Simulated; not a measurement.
# Cd10K4, r2SCAN: a self-consistent calculation at fixed positions

Program: an electronic-structure code (development build), plane waves with its own PAW datasets. The cell is a known structure type with other elements put in, at an estimated volume, with no exact symmetry. It was generated, and needn't be a real material.

## Input

Lengths are in Å, energies in eV and positions fractional. Keys for the starting density, mixing and convergence are left out.

```yaml
crystal:
  lattice:
    - [7.01151989, -0.19768508, -0.05463989]
    - [-0.20711213, 7.5624156, 0.00623424]
    - [-3.20499717, 0.09443078, 6.45528535]
  atoms:
    - { symbol: Cd, position: [0.368764, 0.10895, 0.085921] }
    - { symbol: Cd, position: [0.694791, 0.646662, 0.446435] }
    - { symbol: Cd, position: [0.666037, 0.883411, 0.934051] }
    - { symbol: Cd, position: [0.33875, 0.400655, 0.574238] }
    - { symbol: Cd, position: [0.40318, 0.375736, 0.289523] }
    - { symbol: Cd, position: [0.60318, 0.913038, 0.270047] }
    - { symbol: Cd, position: [0.606472, 0.595388, 0.76033] }
    - { symbol: Cd, position: [0.388804, 0.136797, 0.76992] }
    - { symbol: K, position: [0.148588, 0.829599, 0.423092] }
    - { symbol: K, position: [0.829508, 0.334541, 0.067488] }
    - { symbol: K, position: [0.82379, 0.15919, 0.595199] }
    - { symbol: K, position: [0.19034, 0.631243, 0.950414] }
    - { symbol: Cd, position: [0.99988, 0.995224, 0.992987] }
    - { symbol: Cd, position: [0.017321, 0.517023, 0.522345] }
kpoints:
  mp_grid: { grid: [3, 3, 3], shift: [0.5, 0.0, 0.5] }
magnetization:
  spin_polarized: false
scf:
  occupations: { method: fermi_dirac }
  lower_state_search: "off"
hamiltonian:
  pseudopotentials: { kind: paw }
  xc: r2scan
basis:
  ecutwfc: 500
```

## Result

- Free energy: -88839.2862 eV per cell, -6345.6633 eV per atom (its zero depends on the PAW datasets)
- Energy extrapolated to zero smearing: -88839.2060 eV per cell
- Valence electrons: 236
- k-points at the start of the run: 14
- Spin: not polarised

Electrons near each atom are the smooth valence density's integral over a sphere (radii in Å: Cd 1.40, K 1.40). The spheres may overlap, only waves up to 11 Å⁻¹ are summed, and the values aren't ionic charges.

| Atom | Electrons |
|---|---|
| Cd 1 | 19.50 |
| Cd 2 | 19.26 |
| Cd 3 | 19.19 |
| Cd 4 | 19.63 |
| Cd 5 | 19.12 |
| Cd 6 | 19.34 |
| Cd 7 | 19.20 |
| Cd 8 | 19.14 |
| K 9 | 7.94 |
| K 10 | 7.93 |
| K 11 | 7.95 |
| K 12 | 7.92 |
| Cd 13 | 19.13 |
| Cd 14 | 19.20 |

Long-wave Fourier components of the smooth valence density, as its integral over the cell times exp(-iG·r), in electrons:

| h k l | d, Å | Re | Im |
|---|---|---|---|
| 0 1 0 | 7.554 | 0.15 | -0.57 |
| 0 0 1 | 6.430 | -3.15 | 3.94 |
| 1 0 0 | 6.250 | -44.1 | 2.52 |
| 1 0 -1 | 6.049 | -1.38 | -1.51 |
| 1 -1 0 | 4.936 | 42.1 | -2.76 |
| 0 1 1 | 4.899 | 67.5 | -15.6 |
| 0 1 -1 | 4.894 | 65.5 | 6.89 |
| 1 -1 -1 | 4.837 | -6.15 | -10.3 |
| 1 1 0 | 4.703 | -47.9 | 16.4 |
| 1 1 -1 | 4.614 | -2.79 | -13.2 |
| 0 2 0 | 3.777 | 37.1 | -4.00 |
| 1 0 1 | 3.721 | -2.55 | 4.98 |
| 1 0 -2 | 3.594 | 82.1 | 12.4 |
| 2 0 -1 | 3.499 | 4.23 | 5.09 |

This state isn't known to be the ground state.
